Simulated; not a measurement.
# WCl6, LDA with spin-orbit coupling: a self-consistent calculation at fixed positions

Program: an electronic-structure code (development build), plane waves with its own PAW datasets. The cell is strained, with displaced atoms. It was generated, and needn't be a real material.

## Input

Lengths are in Å, energies in eV and positions fractional. Keys for the starting density, mixing and convergence are left out.

```yaml
crystal:
  lattice:
    - [3.056565, 5.274585, 0.004293]
    - [-3.052162, 5.272043, 0.004585]
    - [-3.053896, 1.761178, 5.580661]
  atoms:
    - { symbol: W, position: [0.011214, 0.984991, 0.997434], spin: 1, spin_axis: [-0.46265, 0.26681, 0.84544] }
    - { symbol: Cl, position: [0.373755, 0.836651, 0.232862] }
    - { symbol: Cl, position: [0.765065, 0.178153, 0.214875] }
    - { symbol: Cl, position: [0.081479, 0.570354, 0.237667] }
    - { symbol: Cl, position: [0.577585, 0.21016, 0.733803] }
    - { symbol: Cl, position: [0.208124, 0.868095, 0.773318] }
    - { symbol: Cl, position: [0.910561, 0.452244, 0.779524] }
kpoints:
  mp_grid: { grid: [4, 4, 3], shift: [0.5, 0.5, 0.0] }
magnetization:
  noncollinear: true
  spin_orbit: true
scf:
  occupations: { method: fermi_dirac }
hamiltonian:
  pseudopotentials: { kind: paw_fr }
  xc: lda
basis:
  ecutwfc: 420
```

## Result

- Free energy: -16422.4479 eV per cell, -2346.0640 eV per atom (its zero depends on the PAW datasets)
- Energy extrapolated to zero smearing: -16422.4470 eV per cell
- Valence electrons: 56
- k-points at the start of the run: 48
- Spin: spinor wavefunctions, with every site's spin moment under 0.01 μB

Electrons near each atom are the smooth valence density's integral over a sphere (radii in Å: W 1.40, Cl 1.28). The spheres may overlap, only waves up to 11 Å⁻¹ are summed, and the values aren't ionic charges.

| Atom | Electrons |
|---|---|
| W 1 | 13.17 |
| Cl 2 | 6.27 |
| Cl 3 | 6.21 |
| Cl 4 | 6.38 |
| Cl 5 | 6.14 |
| Cl 6 | 6.38 |
| Cl 7 | 6.26 |

Long-wave Fourier components of the smooth valence density, as its integral over the cell times exp(-iG·r), in electrons:

| h k l | d, Å | Re | Im |
|---|---|---|---|
| 0 0 1 | 5.579 | 14.8 | 0.22 |
| 1 0 0 | 5.043 | 13.2 | -1.48 |
| 0 1 1 | 5.040 | 15.5 | 1.12 |
| 1 1 0 | 5.027 | 16.5 | 0.04 |
| 1 0 -1 | 4.469 | 12.8 | -0.55 |
| 0 1 0 | 4.466 | 10.1 | 0.03 |
| 1 1 1 | 4.465 | 12.9 | -1.74 |
| 1 0 1 | 3.283 | 7.93 | -0.71 |
| 0 1 2 | 3.282 | 6.01 | 0.04 |
| 1 1 -1 | 3.275 | 6.84 | -0.46 |
| 1 -1 -1 | 3.054 | -4.05 | -3.53 |
| 2 1 0 | 3.048 | -0.60 | -1.33 |
| 1 2 1 | 3.046 | -2.64 | 2.55 |
| 1 1 2 | 2.828 | 5.66 | -0.85 |

This state isn't known to be the ground state.
